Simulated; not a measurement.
# B2P2, a composed functional: a self-consistent calculation at fixed positions

Program: an electronic-structure code (development build), plane waves with its own PAW datasets. The cell is disordered. It was generated, and needn't be a real material.

## Input

Lengths are in Å, energies in eV and positions fractional. Keys for the starting density, mixing and convergence are left out.

```yaml
crystal:
  lattice:
    - [3.822192, 0.316737, 0.980142]
    - [0.169401, 3.995903, 0.426523]
    - [0.363978, 0.025029, 4.229831]
  atoms:
    - { symbol: B, position: [0.464969, 0.386755, 0.875928] }
    - { symbol: B, position: [0.589311, 0.943315, 0.533756] }
    - { symbol: P, position: [0.982116, 0.984637, 0.94681] }
    - { symbol: P, position: [0.168042, 0.574329, 0.444465] }
kpoints:
  mp_grid: { grid: [5, 5, 5], shift: [0.5, 0.0, 0.5] }
magnetization:
  spin_polarized: false
scf:
  occupations: { method: fermi_dirac, width: 0.047 }
  lower_state_search: "off"
hamiltonian:
  pseudopotentials: { kind: paw }
  xc: { exchange: rpw86, correlation: lyp }
basis:
  ecutwfc: 420
```

## Result

- Free energy: -1849.4201 eV per cell, -462.3550 eV per atom (its zero depends on the PAW datasets)
- Energy extrapolated to zero smearing: -1849.4140 eV per cell
- Valence electrons: 16
- k-points at the start of the run: 63
- Spin: not polarised

Electrons near each atom are the smooth valence density's integral over a sphere (radii in Å: B 1.15, P 1.39). The spheres may overlap, only waves up to 11 Å⁻¹ are summed, and the values aren't ionic charges.

| Atom | Electrons |
|---|---|
| B 1 | 2.25 |
| B 2 | 2.27 |
| P 3 | 4.17 |
| P 4 | 4.16 |

Long-wave Fourier components of the smooth valence density, as its integral over the cell times exp(-iG·r), in electrons:

| h k l | d, Å | Re | Im |
|---|---|---|---|
| 0 0 1 | 3.998 | -0.47 | 1.64 |
| 0 1 0 | 3.969 | 0.61 | 0.91 |
| 1 0 0 | 3.712 | 0.56 | -1.34 |
| 1 0 1 | 3.293 | 0.55 | -0.03 |
| 0 1 1 | 2.923 | 1.77 | -0.96 |
| 1 1 0 | 2.882 | 1.02 | 3.11 |
| 1 1 1 | 2.763 | 2.60 | 0.07 |
| 0 1 -1 | 2.721 | 0.26 | -1.81 |
| 1 -1 0 | 2.567 | 0.42 | 0.95 |
| 1 0 -1 | 2.369 | 0.75 | 0.75 |
| 1 -1 1 | 2.354 | 2.68 | -0.40 |
| 1 1 -1 | 2.063 | 1.27 | -0.37 |
| 1 0 2 | 2.054 | 0.48 | 0.11 |
| 1 -1 -1 | 2.007 | 0.95 | -1.02 |

This state isn't known to be the ground state.
